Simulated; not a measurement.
# Sm3Rh, r2SCAN: a self-consistent calculation at fixed positions

Program: an electronic-structure code (development build), plane waves with its own PAW datasets. The cell is a known structure type with other elements put in, then strained and with its atoms displaced. It was generated, and needn't be a real material.

## Input

Lengths are in Å, energies in eV and positions fractional. Keys for the starting density, mixing and convergence are left out.

```yaml
crystal:
  lattice:
    - [4.68344, -0.008602, 0.004587]
    - [-0.008602, 4.650211, 0.049406]
    - [0.004587, 0.049406, 4.769041]
  atoms:
    - { symbol: Sm, position: [0.99489, 0.530416, 0.491909] }
    - { symbol: Sm, position: [0.512505, 0.983691, 0.503583] }
    - { symbol: Sm, position: [0.487535, 0.489158, 0.009731] }
    - { symbol: Rh, position: [0.998298, 0.999436, 0.987762] }
kpoints:
  mp_grid: { grid: [4, 4, 4], shift: [0.0, 0.5, 0.5] }
magnetization:
  spin_polarized: false
scf:
  occupations: { method: fermi_dirac }
  lower_state_search: standard
hamiltonian:
  pseudopotentials: { kind: paw }
  xc: r2scan
basis:
  ecutwfc: 500
```

## Result

- Free energy: -31175.0208 eV per cell, -7793.7552 eV per atom (its zero depends on the PAW datasets)
- Energy extrapolated to zero smearing: -31174.8321 eV per cell
- Valence electrons: 65
- k-points at the start of the run: 32
- Spin: not polarised

Electrons near each atom are the smooth valence density's integral over a sphere (radii in Å: Sm 1.40, Rh 1.40). The spheres may overlap, only waves up to 11 Å⁻¹ are summed, and the values aren't ionic charges.

| Atom | Electrons |
|---|---|
| Sm 1 | 13.82 |
| Sm 2 | 13.83 |
| Sm 3 | 13.80 |
| Rh 4 | 16.09 |

Long-wave Fourier components of the smooth valence density, as its integral over the cell times exp(-iG·r), in electrons:

| h k l | d, Å | Re | Im |
|---|---|---|---|
| 0 0 1 | 4.768 | 1.96 | 0.00 |
| 1 0 0 | 4.683 | 2.11 | 0.54 |
| 0 1 0 | 4.649 | 2.22 | 2.75 |
| 0 1 1 | 3.364 | 2.12 | -1.23 |
| 1 0 1 | 3.345 | 2.18 | -0.90 |
| 1 0 -1 | 3.338 | 2.30 | -2.46 |
| 1 -1 0 | 3.306 | 2.64 | -0.21 |
| 0 1 -1 | 3.295 | 2.08 | -5.50 |
| 1 1 0 | 3.293 | 2.25 | 2.82 |
| 1 -1 -1 | 2.734 | 33.1 | -0.03 |
| 1 1 1 | 2.731 | 33.2 | 0.73 |
| 1 -1 1 | 2.700 | 32.4 | 0.95 |
| 1 1 -1 | 2.689 | 32.4 | -0.27 |
| 0 0 2 | 2.384 | 28.4 | 0.88 |

This state isn't known to be the ground state.
